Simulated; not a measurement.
# F12Ta2Ag, PBE: a self-consistent calculation at fixed positions

Program: an electronic-structure code (development build), plane waves with its own PAW datasets. The cell is strained, with displaced atoms. It was generated, and needn't be a real material.

## Input

Lengths are in Å, energies in eV and positions fractional. Keys for the starting density, mixing and convergence are left out.

```yaml
crystal:
  lattice:
    - [8.912878, 0.009409, -0.059747]
    - [-1.349662, 2.822002, 4.458467]
    - [-0.169227, -2.590226, 4.478499]
  atoms:
    - { symbol: F, position: [0.134911, 0.720744, 0.243163] }
    - { symbol: F, position: [0.876277, 0.281411, 0.739191] }
    - { symbol: F, position: [0.199489, 0.294163, 0.623909] }
    - { symbol: F, position: [0.798605, 0.72101, 0.368968] }
    - { symbol: F, position: [0.430138, 0.734195, 0.281473] }
    - { symbol: F, position: [0.566006, 0.270639, 0.724636] }
    - { symbol: F, position: [0.377567, 0.285413, 0.185834] }
    - { symbol: F, position: [0.615275, 0.724043, 0.797848] }
    - { symbol: F, position: [0.088656, 0.287815, 0.154713] }
    - { symbol: F, position: [0.924637, 0.753305, 0.810354] }
    - { symbol: Ta, position: [0.264566, 0.489804, 0.228299] }
    - { symbol: Ta, position: [0.737012, 0.499073, 0.759569] }
    - { symbol: F, position: [0.285539, 0.738693, 0.800812] }
    - { symbol: F, position: [0.72548, 0.259962, 0.167657] }
    - { symbol: Ag, position: [0.011561, 0.002299, 0.991923] }
kpoints:
  mp_grid: { grid: [2, 4, 4], shift: [0.5, 0.5, 0.0] }
magnetization:
  spin_polarized: false
scf:
  occupations: { method: fermi_dirac }
  lower_state_search: "off"
hamiltonian:
  pseudopotentials: { kind: paw }
  xc: pbe
basis:
  ecutwfc: 420
```

## Result

- Free energy: -37162.3770 eV per cell, -2477.4918 eV per atom (its zero depends on the PAW datasets)
- Energy extrapolated to zero smearing: -37162.3047 eV per cell
- Valence electrons: 129
- k-points at the start of the run: 16
- Spin: not polarised

Electrons near each atom are the smooth valence density's integral over a sphere (radii in Å: F 0.96, Ta 1.40, Ag 1.40). The spheres may overlap, only waves up to 11 Å⁻¹ are summed, and the values aren't ionic charges.

| Atom | Electrons |
|---|---|
| F 1 | 6.78 |
| F 2 | 6.75 |
| F 3 | 6.79 |
| F 4 | 6.79 |
| F 5 | 6.76 |
| F 6 | 6.79 |
| F 7 | 6.81 |
| F 8 | 6.71 |
| F 9 | 6.85 |
| F 10 | 6.78 |
| Ta 11 | 12.90 |
| Ta 12 | 12.53 |
| F 13 | 6.70 |
| F 14 | 6.73 |
| Ag 15 | 18.16 |

Long-wave Fourier components of the smooth valence density, as its integral over the cell times exp(-iG·r), in electrons:

| h k l | d, Å | Re | Im |
|---|---|---|---|
| 1 0 0 | 8.590 | 16.0 | -2.38 |
| 0 1 0 | 4.672 | -13.9 | -0.28 |
| 1 -1 0 | 4.653 | 16.6 | 1.34 |
| 0 0 1 | 4.586 | 21.4 | 2.12 |
| 0 1 1 | 4.464 | 12.8 | -0.95 |
| 2 0 0 | 4.295 | -8.96 | -1.56 |
| 1 -1 -1 | 4.261 | -8.09 | -1.08 |
| 1 0 1 | 4.204 | -9.39 | -1.04 |
| 1 0 -1 | 3.904 | 37.8 | -2.95 |
| 1 1 1 | 3.716 | 38.9 | 2.21 |
| 1 1 0 | 3.713 | 15.0 | -0.17 |
| 2 -1 0 | 3.684 | 37.4 | -1.77 |
| 2 -1 -1 | 3.389 | 17.3 | -4.38 |
| 2 0 1 | 3.284 | 18.1 | -0.01 |

This state isn't known to be the ground state.
